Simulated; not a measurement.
# CaAuBi, LDA: a self-consistent calculation at fixed positions

Program: an electronic-structure code (development build), plane waves with its own PAW datasets. The cell is strained, with displaced atoms. It was generated, and needn't be a real material.

## Input

Lengths are in Å, energies in eV and positions fractional. Keys for the starting density, mixing and convergence are left out.

```yaml
crystal:
  lattice:
    - [-0.142791, 3.425354, 3.29264]
    - [3.296852, -0.011155, 3.161004]
    - [3.451249, 3.448115, -0.165552]
  atoms:
    - { symbol: Ca, position: [0.962211, 0.019548, 0.994981] }
    - { symbol: Au, position: [0.272416, 0.250476, 0.244923] }
    - { symbol: Bi, position: [0.501379, 0.538575, 0.478627] }
kpoints:
  mp_grid: { grid: [5, 5, 5], shift: [0.5, 0.0, 0.5] }
magnetization:
  spin_polarized: false
scf:
  occupations: { method: fermi_dirac, width: 0.0523 }
  lower_state_search: "off"
hamiltonian:
  pseudopotentials: { kind: paw }
  xc: lda
basis:
  ecutwfc: 420
```

## Result

- Free energy: -26725.5684 eV per cell, -8908.5228 eV per atom (its zero depends on the PAW datasets)
- Energy extrapolated to zero smearing: -26725.5662 eV per cell
- Valence electrons: 44
- k-points at the start of the run: 63
- Spin: not polarised

Electrons near each atom are the smooth valence density's integral over a sphere (radii in Å: Ca 1.40, Au 1.40, Bi 1.40). The spheres may overlap, only waves up to 11 Å⁻¹ are summed, and the values aren't ionic charges.

| Atom | Electrons |
|---|---|
| Ca 1 | 8.55 |
| Au 2 | 17.97 |
| Bi 3 | 12.97 |

Long-wave Fourier components of the smooth valence density, as the integral over the cell of the density times exp(-iG·r), in electrons:

| h k l | d, Å | Re | Im |
|---|---|---|---|
| 0 0 1 | 4.055 | -2.81 | -15.6 |
| 1 0 0 | 4.019 | -5.57 | -12.5 |
| 0 1 0 | 3.813 | -2.99 | -12.4 |
| 1 1 1 | 3.795 | -1.59 | 16.0 |
| 1 0 1 | 3.442 | 2.01 | 4.19 |
| 0 1 1 | 3.435 | 2.15 | -1.93 |
| 1 1 0 | 3.300 | 1.89 | 0.35 |
| 1 0 -1 | 2.492 | 20.2 | -1.59 |
| 1 1 2 | 2.435 | 19.9 | 0.17 |
| 1 -1 0 | 2.428 | 19.4 | 1.69 |
| 0 1 -1 | 2.394 | 19.1 | -3.16 |
| 2 1 1 | 2.370 | 18.6 | -1.33 |
| 1 2 1 | 2.282 | 17.9 | -2.79 |
| 0 1 2 | 2.121 | -1.41 | 7.27 |

This state isn't known to be the ground state.
